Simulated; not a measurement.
# Te2Sm2, PBE: a self-consistent calculation at fixed positions

Program: an electronic-structure code (development build), plane waves with its own PAW datasets. The cell is strained, with displaced atoms. It was generated, and needn't be a real material.

## Input

Lengths are in Å, energies in eV and positions fractional. Keys for the starting density, mixing and convergence are left out.

```yaml
crystal:
  lattice:
    - [-3.195413, -0.072617, 3.276663]
    - [3.137755, 0.069708, 3.219005]
    - [0.142325, 6.579853, -0.002909]
  atoms:
    - { symbol: Te, position: [0.008981, 0.990237, 0.47112] }
    - { symbol: Te, position: [0.532506, 0.492864, 0.016194] }
    - { symbol: Sm, position: [0.9978, 0.985999, 0.016595] }
    - { symbol: Sm, position: [0.465108, 0.511483, 0.502034] }
kpoints:
  mp_grid: { grid: [4, 4, 3], shift: [0.5, 0.0, 0.5] }
magnetization:
  spin_polarized: false
scf:
  occupations: { method: fermi_dirac }
  lower_state_search: "off"
hamiltonian:
  pseudopotentials: { kind: paw }
  xc: pbe
basis:
  ecutwfc: 420
```

## Result

- Free energy: -30445.8690 eV per cell, -7611.4672 eV per atom (its zero depends on the PAW datasets)
- Energy extrapolated to zero smearing: -30445.0037 eV per cell
- Valence electrons: 64
- k-points at the start of the run: 24
- Spin: not polarised

Electrons near each atom are the smooth valence density's integral over a sphere (radii in Å: Te 1.40, Sm 1.40). The spheres may overlap, only waves up to 11 Å⁻¹ are summed, and the values aren't ionic charges.

| Atom | Electrons |
|---|---|
| Te 1 | 14.25 |
| Te 2 | 14.22 |
| Sm 3 | 13.70 |
| Sm 4 | 13.69 |

Long-wave Fourier components of the smooth valence density, as the integral over the cell of the density times exp(-iG·r), in electrons:

| h k l | d, Å | Re | Im |
|---|---|---|---|
| 0 0 1 | 6.575 | 0.09 | -5.27 |
| 1 0 0 | 4.574 | 0.53 | -0.59 |
| 0 1 0 | 4.492 | -0.02 | 2.10 |
| 1 0 -1 | 3.812 | -1.48 | 7.55 |
| 0 1 1 | 3.764 | -1.19 | -3.14 |
| 1 0 1 | 3.699 | -1.16 | 3.17 |
| 0 1 -1 | 3.657 | -1.50 | 1.07 |
| 0 0 2 | 3.288 | 38.1 | -0.65 |
| 1 1 0 | 3.247 | 38.5 | 0.77 |
| 1 -1 0 | 3.164 | 37.1 | -1.64 |
| 1 1 -1 | 2.912 | 0.04 | 1.50 |
| 1 1 1 | 2.911 | -0.09 | -5.24 |
| 1 -1 -1 | 2.901 | 0.69 | -0.88 |
| 1 -1 1 | 2.803 | -0.33 | -7.30 |

This state isn't known to be the ground state. Spin polarisation was switched off, and a magnetic state may lie much lower.
